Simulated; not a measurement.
# YSe, PBEsol: a self-consistent calculation at fixed positions

Program: an electronic-structure code (development build), plane waves with its own PAW datasets. The cell is a known structure type with other elements put in, at an estimated volume. It was generated, and needn't be a real material.

## Input

Lengths are in Å, energies in eV and positions fractional. Keys for the starting density, mixing and convergence are left out.

```yaml
crystal:
  lattice:
    - [0.0, 3.070243, 3.070243]
    - [3.070243, 0.0, 3.070243]
    - [3.070243, 3.070243, 0.0]
  atoms:
    - { symbol: "Y", position: [0.5, 0.5, 0.5] }
    - { symbol: Se, position: [0.0, 0.0, 0.0] }
kpoints:
  mp_grid: { grid: [5, 5, 5], shift: [0.0, 0.0, 0.0] }
magnetization:
  spin_polarized: false
scf:
  occupations: { method: cold, width: 0.087 }
  lower_state_search: "off"
hamiltonian:
  pseudopotentials: { kind: paw }
  xc: pbesol
basis:
  ecutwfc: 420
```

## Result

- Free energy: -9222.4835 eV per cell, -4611.2417 eV per atom (its zero depends on the PAW datasets)
- Energy extrapolated to zero smearing: -9222.4834 eV per cell
- Valence electrons: 27
- k-points at the start of the run: 10
- Spin: not polarised

Electrons near each atom are the smooth valence density's integral over a sphere (radii in Å: Y 1.40, Se 1.40). The spheres may overlap, only waves up to 11 Å⁻¹ are summed, and the values aren't ionic charges.

| Atom | Electrons |
|---|---|
| Y 1 | 8.69 |
| Se 2 | 15.02 |

Long-wave Fourier components of the smooth valence density, as its integral over the cell times exp(-iG·r), in electrons:

| h k l | d, Å | Re | Im |
|---|---|---|---|
| 0 1 0 | 3.545 | 5.86 | 0.00 |
| 1 0 0 | 3.545 | 5.86 | 0.00 |
| 1 1 1 | 3.545 | 5.86 | 0.00 |
| 0 0 1 | 3.545 | 5.86 | 0.00 |
| 0 1 1 | 3.070 | 16.3 | 0.00 |
| 1 0 1 | 3.070 | 16.3 | 0.00 |
| 1 1 0 | 3.070 | 16.3 | 0.00 |
| 0 1 -1 | 2.171 | 11.7 | 0.00 |
| 1 0 -1 | 2.171 | 11.7 | 0.00 |
| 1 1 2 | 2.171 | 11.7 | 0.00 |
| 1 2 1 | 2.171 | 11.7 | 0.00 |
| 1 -1 0 | 2.171 | 11.7 | 0.00 |
| 2 1 1 | 2.171 | 11.7 | 0.00 |
| 0 1 2 | 1.851 | 4.71 | 0.00 |

This state isn't known to be the ground state.
